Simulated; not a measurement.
# CrF6Ge2Na, r2SCAN: a self-consistent calculation at fixed positions

Program: an electronic-structure code (development build), plane waves with its own PAW datasets. The cell is a known structure type with other elements put in, then strained and with its atoms displaced. It was generated, and needn't be a real material.

## Input

Lengths are in Å, energies in eV and positions fractional. Keys for the starting density, mixing and convergence are left out.

```yaml
crystal:
  lattice:
    - [-0.009071, 3.686256, 3.750287]
    - [3.780771, 0.005183, 3.736033]
    - [3.809803, 3.701034, -0.023849]
  atoms:
    - { symbol: Cr, position: [0.000801, 0.986184, 0.004768] }
    - { symbol: F, position: [0.746522, 0.249954, 0.236068] }
    - { symbol: F, position: [0.235708, 0.800344, 0.219066] }
    - { symbol: F, position: [0.236064, 0.736174, 0.799115] }
    - { symbol: F, position: [0.784278, 0.20595, 0.769962] }
    - { symbol: F, position: [0.231437, 0.224583, 0.765907] }
    - { symbol: F, position: [0.778897, 0.758789, 0.251845] }
    - { symbol: Ge, position: [0.281184, 0.228708, 0.253581] }
    - { symbol: Ge, position: [0.773319, 0.746115, 0.732225] }
    - { symbol: Na, position: [0.499873, 0.498127, 0.525334] }
kpoints:
  mp_grid: { grid: [4, 4, 4], shift: [0.0, 0.0, 0.5] }
magnetization:
  spin_polarized: false
scf:
  occupations: { method: fermi_dirac }
  lower_state_search: "off"
hamiltonian:
  pseudopotentials: { kind: paw }
  xc: r2scan
basis:
  ecutwfc: 500
```

## Result

- Free energy: -18331.6842 eV per cell, -1833.1684 eV per atom (its zero depends on the PAW datasets)
- Energy extrapolated to zero smearing: -18331.5203 eV per cell
- Valence electrons: 93
- k-points at the start of the run: 32
- Spin: not polarised

Electrons near each atom are the smooth valence density's integral over a sphere (radii in Å: Cr 1.40, F 0.96, Ge 1.40, Na 1.40). The spheres may overlap, only waves up to 11 Å⁻¹ are summed, and the values aren't ionic charges.

| Atom | Electrons |
|---|---|
| Cr 1 | 17.53 |
| F 2 | 6.78 |
| F 3 | 6.88 |
| F 4 | 6.85 |
| F 5 | 6.90 |
| F 6 | 6.84 |
| F 7 | 6.86 |
| Ge 8 | 12.42 |
| Ge 9 | 12.42 |
| Na 10 | 9.40 |

Long-wave Fourier components of the smooth valence density, as its integral over the cell times exp(-iG·r), in electrons:

| h k l | d, Å | Re | Im |
|---|---|---|---|
| 0 0 1 | 4.353 | 7.15 | 0.59 |
| 1 0 0 | 4.330 | 7.19 | -0.14 |
| 1 1 1 | 4.317 | 8.81 | 1.50 |
| 0 1 0 | 4.309 | 9.18 | 0.93 |
| 0 1 1 | 3.800 | 8.55 | -2.16 |
| 1 1 0 | 3.755 | 8.65 | 2.86 |
| 1 0 1 | 3.691 | 8.90 | -0.23 |
| 1 0 -1 | 2.684 | 22.7 | -5.46 |
| 1 2 1 | 2.657 | 22.6 | -0.23 |
| 1 1 2 | 2.655 | 22.8 | -1.37 |
| 1 -1 0 | 2.640 | 22.8 | -5.81 |
| 0 1 -1 | 2.636 | 23.0 | 3.60 |
| 2 1 1 | 2.629 | 22.8 | -2.16 |
| 0 1 2 | 2.293 | 0.29 | 2.75 |

This state isn't known to be the ground state.
